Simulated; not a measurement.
# Zr8Ti8As8, a composed functional: a self-consistent calculation at fixed positions

Program: an electronic-structure code (development build), plane waves with its own PAW datasets. The cell is strained, with displaced atoms. It was generated, and needn't be a real material.

## Input

Lengths are in Å, energies in eV and positions fractional. Keys for the starting density, mixing and convergence are left out.

```yaml
crystal:
  lattice:
    - [4.267405, 7.80583, 0.046345]
    - [7.997155, 0.268827, 0.037882]
    - [2.029536, 1.958324, -7.672839]
  atoms:
    - { symbol: Zr, position: [0.166145, 0.059852, 0.357323] }
    - { symbol: Zr, position: [0.164341, 0.577276, 0.321405] }
    - { symbol: Zr, position: [0.649019, 0.33835, 0.351581] }
    - { symbol: Zr, position: [0.645984, 0.842854, 0.349994] }
    - { symbol: Zr, position: [0.322483, 0.170204, 0.629691] }
    - { symbol: Zr, position: [0.322428, 0.680698, 0.648684] }
    - { symbol: Zr, position: [0.820602, 0.43103, 0.655619] }
    - { symbol: Zr, position: [0.837188, 0.924344, 0.64912] }
    - { symbol: Ti, position: [0.257279, 0.383756, 0.995926] }
    - { symbol: Ti, position: [0.263108, 0.857994, 0.00155] }
    - { symbol: Ti, position: [0.723149, 0.122878, 0.011243] }
    - { symbol: Ti, position: [0.736018, 0.606402, 0.025056] }
    - { symbol: Ti, position: [0.018609, 0.24316, 0.01142] }
    - { symbol: Ti, position: [0.993502, 0.755159, 0.013421] }
    - { symbol: Ti, position: [0.482722, 0.034132, 0.024519] }
    - { symbol: Ti, position: [0.505994, 0.4815, 0.004127] }
    - { symbol: As, position: [0.046084, 0.028945, 0.758113] }
    - { symbol: As, position: [0.053547, 0.535977, 0.743033] }
    - { symbol: As, position: [0.56989, 0.280095, 0.729634] }
    - { symbol: As, position: [0.559737, 0.767015, 0.75783] }
    - { symbol: As, position: [0.426349, 0.214389, 0.270234] }
    - { symbol: As, position: [0.418527, 0.733134, 0.241102] }
    - { symbol: As, position: [0.950965, 0.476374, 0.266303] }
    - { symbol: As, position: [0.941329, 0.9723, 0.253276] }
kpoints:
  mp_grid: { grid: [3, 3, 3], shift: [0.5, 0.0, 0.5] }
magnetization:
  spin_polarized: false
scf:
  occupations: { method: fermi_dirac }
  lower_state_search: "off"
hamiltonian:
  pseudopotentials: { kind: paw }
  xc: { exchange: rpw86, correlation: pbe }
basis:
  ecutwfc: 420
```

## Result

- Free energy: -93075.7191 eV per cell, -3878.1550 eV per atom (its zero depends on the PAW datasets)
- Energy extrapolated to zero smearing: -93075.4207 eV per cell
- Valence electrons: 312
- k-points at the start of the run: 14
- Spin: not polarised

Electrons near each atom are the smooth valence density's integral over a sphere (radii in Å: Zr 1.40, Ti 1.40, As 1.40). The spheres may overlap, only waves up to 11 Å⁻¹ are summed, and the values aren't ionic charges.

| Atom | Electrons |
|---|---|
| Zr 1 | 10.01 |
| Zr 2 | 10.09 |
| Zr 3 | 9.92 |
| Zr 4 | 9.96 |
| Zr 5 | 9.90 |
| Zr 6 | 9.92 |
| Zr 7 | 9.95 |
| Zr 8 | 9.94 |
| Ti 9 | 11.07 |
| Ti 10 | 11.08 |
| Ti 11 | 11.08 |
| Ti 12 | 10.91 |
| Ti 13 | 10.87 |
| Ti 14 | 10.97 |
| Ti 15 | 11.07 |
| Ti 16 | 11.08 |
| As 17 | 14.29 |
| As 18 | 14.22 |
| As 19 | 14.30 |
| As 20 | 14.29 |
| As 21 | 14.49 |
| As 22 | 14.45 |
| As 23 | 14.31 |
| As 24 | 14.30 |

Long-wave Fourier components of the smooth valence density, as its integral over the cell times exp(-iG·r), in electrons:

| h k l | d, Å | Re | Im |
|---|---|---|---|
| 0 0 1 | 7.689 | 34.5 | -7.36 |
| 1 0 0 | 7.442 | -2.85 | -4.84 |
| 1 1 0 | 6.891 | 3.00 | 2.80 |
| 0 1 0 | 6.849 | 0.30 | -0.22 |
| 1 1 1 | 6.238 | 4.42 | 6.31 |
| 1 0 1 | 6.116 | -7.61 | 0.60 |
| 0 1 1 | 5.408 | -1.50 | -0.96 |
| 0 1 -1 | 4.864 | -2.35 | 5.04 |
| 1 0 -1 | 4.811 | 3.73 | -3.07 |
| 1 1 -1 | 4.461 | 0.79 | -4.72 |
| 2 1 1 | 4.331 | -2.59 | -1.42 |
| 2 1 0 | 4.192 | -2.64 | 4.21 |
| 1 -1 0 | 4.164 | -2.25 | -6.47 |
| 1 1 2 | 3.948 | -0.13 | -1.28 |

This state isn't known to be the ground state.
